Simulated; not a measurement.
# N2H4, a composed functional: a self-consistent calculation at fixed positions

Program: an electronic-structure code (development build), plane waves with its own PAW datasets. The system is an isolated atom, molecule or cluster in a periodic box.

## Input

Lengths are in Å, energies in eV and positions fractional. Keys for the starting density, mixing and convergence are left out.

```yaml
crystal:
  lattice:
    - [10.791734, 0.0, 0.0]
    - [0.0, 10.133139, 0.0]
    - [0.0, 0.0, 10.047497]
  atoms:
    - { symbol: "N", position: [0.562528067, 0.523226791, 0.484682288] }
    - { symbol: "N", position: [0.445219226, 0.497136724, 0.42406084] }
    - { symbol: H, position: [0.545437913, 0.56349157, 0.57593916] }
    - { symbol: H, position: [0.605183928, 0.433726927, 0.507271563] }
    - { symbol: H, position: [0.394816072, 0.57952319, 0.44730059] }
    - { symbol: H, position: [0.40898545, 0.42047681, 0.484715839] }
kpoints:
  mp_grid: { grid: [1, 1, 1], shift: [0.0, 0.0, 0.0] }
magnetization:
  spin_polarized: false
scf:
  occupations: { method: gaussian, width: 0.1645 }
  lower_state_search: "off"
hamiltonian:
  pseudopotentials: { kind: paw }
  xc: { exchange: r2scan, correlation: pbesol }
basis:
  ecutwfc: 500
```

## Result

- Free energy: -836.0037 eV per cell, -139.3339 eV per atom (its zero depends on the PAW datasets)
- Energy extrapolated to zero smearing: -836.0037 eV per cell
- Valence electrons: 14
- k-points at the start of the run: 1
- Spin: not polarised

Electrons near each atom are the smooth valence density's integral over a sphere (radii in Å: N 1.02, H 0.66). The spheres may overlap, only waves up to 11 Å⁻¹ are summed, and the values aren't ionic charges.

| Atom | Electrons |
|---|---|
| N 1 | 5.50 |
| N 2 | 5.46 |
| H 3 | 0.99 |
| H 4 | 0.94 |
| H 5 | 0.97 |
| H 6 | 0.91 |

Long-wave Fourier components of the smooth valence density, as its integral over the cell times exp(-iG·r), in electrons:

| h k l | d, Å | Re | Im |
|---|---|---|---|
| 1 0 0 | 10.792 | -12.3 | 0.06 |
| 0 1 0 | 10.133 | -13.1 | 0.66 |
| 0 0 1 | 10.047 | -12.7 | -2.87 |
| 1 1 0 | 7.387 | 11.3 | -0.68 |
| 1 -1 0 | 7.387 | 11.8 | 0.53 |
| 1 0 1 | 7.354 | 10.2 | 2.27 |
| 1 0 -1 | 7.354 | 12.0 | -2.79 |
| 0 1 1 | 7.135 | 11.8 | 2.12 |
| 0 1 -1 | 7.135 | 11.8 | -3.33 |
| 1 1 1 | 5.952 | -9.29 | -1.61 |
| 1 1 -1 | 5.952 | -11.0 | 3.24 |
| 1 -1 1 | 5.952 | -9.83 | -2.70 |
| 1 -1 -1 | 5.952 | -11.4 | 2.11 |
| 2 0 0 | 5.396 | 8.04 | -0.09 |

This state isn't known to be the ground state.
